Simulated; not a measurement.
# Sb4Ce4Te4, PBE: a self-consistent calculation at fixed positions

Program: an electronic-structure code (development build), plane waves with its own PAW datasets. The cell is strained, with displaced atoms. It was generated, and needn't be a real material.

## Input

Lengths are in Å, energies in eV and positions fractional. Keys for the starting density, mixing and convergence are left out.

```yaml
crystal:
  lattice:
    - [19.576455, -0.011452, 0.023757]
    - [-0.002617, 4.321475, 0.013943]
    - [0.005448, 0.013988, 4.301666]
  atoms:
    - { symbol: Sb, position: [0.493166, 0.752317, 0.211199] }
    - { symbol: Sb, position: [0.993037, 0.263561, 0.700274] }
    - { symbol: Sb, position: [0.998959, 0.785375, 0.212819] }
    - { symbol: Sb, position: [0.505238, 0.247089, 0.754413] }
    - { symbol: Ce, position: [0.366797, 0.203038, 0.267792] }
    - { symbol: Ce, position: [0.140282, 0.741161, 0.795019] }
    - { symbol: Ce, position: [0.867516, 0.229185, 0.239679] }
    - { symbol: Ce, position: [0.634647, 0.702652, 0.744547] }
    - { symbol: Te, position: [0.1813, 0.274156, 0.249483] }
    - { symbol: Te, position: [0.325545, 0.755682, 0.719857] }
    - { symbol: Te, position: [0.688303, 0.226102, 0.261573] }
    - { symbol: Te, position: [0.810918, 0.789015, 0.769874] }
kpoints:
  mp_grid: { grid: [1, 4, 4], shift: [0.5, 0.0, 0.5] }
magnetization:
  spin_polarized: false
scf:
  occupations: { method: fermi_dirac }
  lower_state_search: "off"
hamiltonian:
  pseudopotentials: { kind: paw }
  xc: pbe
basis:
  ecutwfc: 420
```

## Result

- Free energy: -80172.8199 eV per cell, -6681.0683 eV per atom (its zero depends on the PAW datasets)
- Energy extrapolated to zero smearing: -80172.3171 eV per cell
- Valence electrons: 172
- k-points at the start of the run: 8
- Spin: not polarised

Electrons near each atom are the smooth valence density's integral over a sphere (radii in Å: Sb 1.40, Ce 1.40, Te 1.40). The spheres may overlap, only waves up to 11 Å⁻¹ are summed, and the values aren't ionic charges.

| Atom | Electrons |
|---|---|
| Sb 1 | 13.14 |
| Sb 2 | 13.13 |
| Sb 3 | 13.13 |
| Sb 4 | 13.14 |
| Ce 5 | 9.34 |
| Ce 6 | 9.30 |
| Ce 7 | 9.31 |
| Ce 8 | 9.28 |
| Te 9 | 14.23 |
| Te 10 | 14.24 |
| Te 11 | 14.18 |
| Te 12 | 14.19 |

Long-wave Fourier components of the smooth valence density, as the integral over the cell of the density times exp(-iG·r), in electrons:

| h k l | d, Å | Re | Im |
|---|---|---|---|
| 1 0 0 | 19.576 | -0.95 | 1.18 |
| 2 0 0 | 9.788 | 10.6 | 2.58 |
| 3 0 0 | 6.526 | 0.07 | -2.92 |
| 4 0 0 | 4.894 | 11.0 | 5.21 |
| 0 1 0 | 4.321 | 5.80 | -0.33 |
| 0 0 1 | 4.302 | 2.00 | -0.47 |
| 1 -1 0 | 4.221 | -0.94 | 5.52 |
| 1 1 0 | 4.219 | 2.85 | 1.49 |
| 1 0 1 | 4.204 | -1.29 | -0.89 |
| 1 0 -1 | 4.199 | 2.06 | 3.95 |
| 2 -1 0 | 3.955 | 8.61 | 7.72 |
| 2 1 0 | 3.951 | -9.65 | 7.29 |
| 2 0 1 | 3.942 | -4.73 | -2.01 |
| 2 0 -1 | 3.934 | 9.94 | -2.39 |

This state isn't known to be the ground state. Spin polarisation was switched off, and a magnetic state may lie much lower.
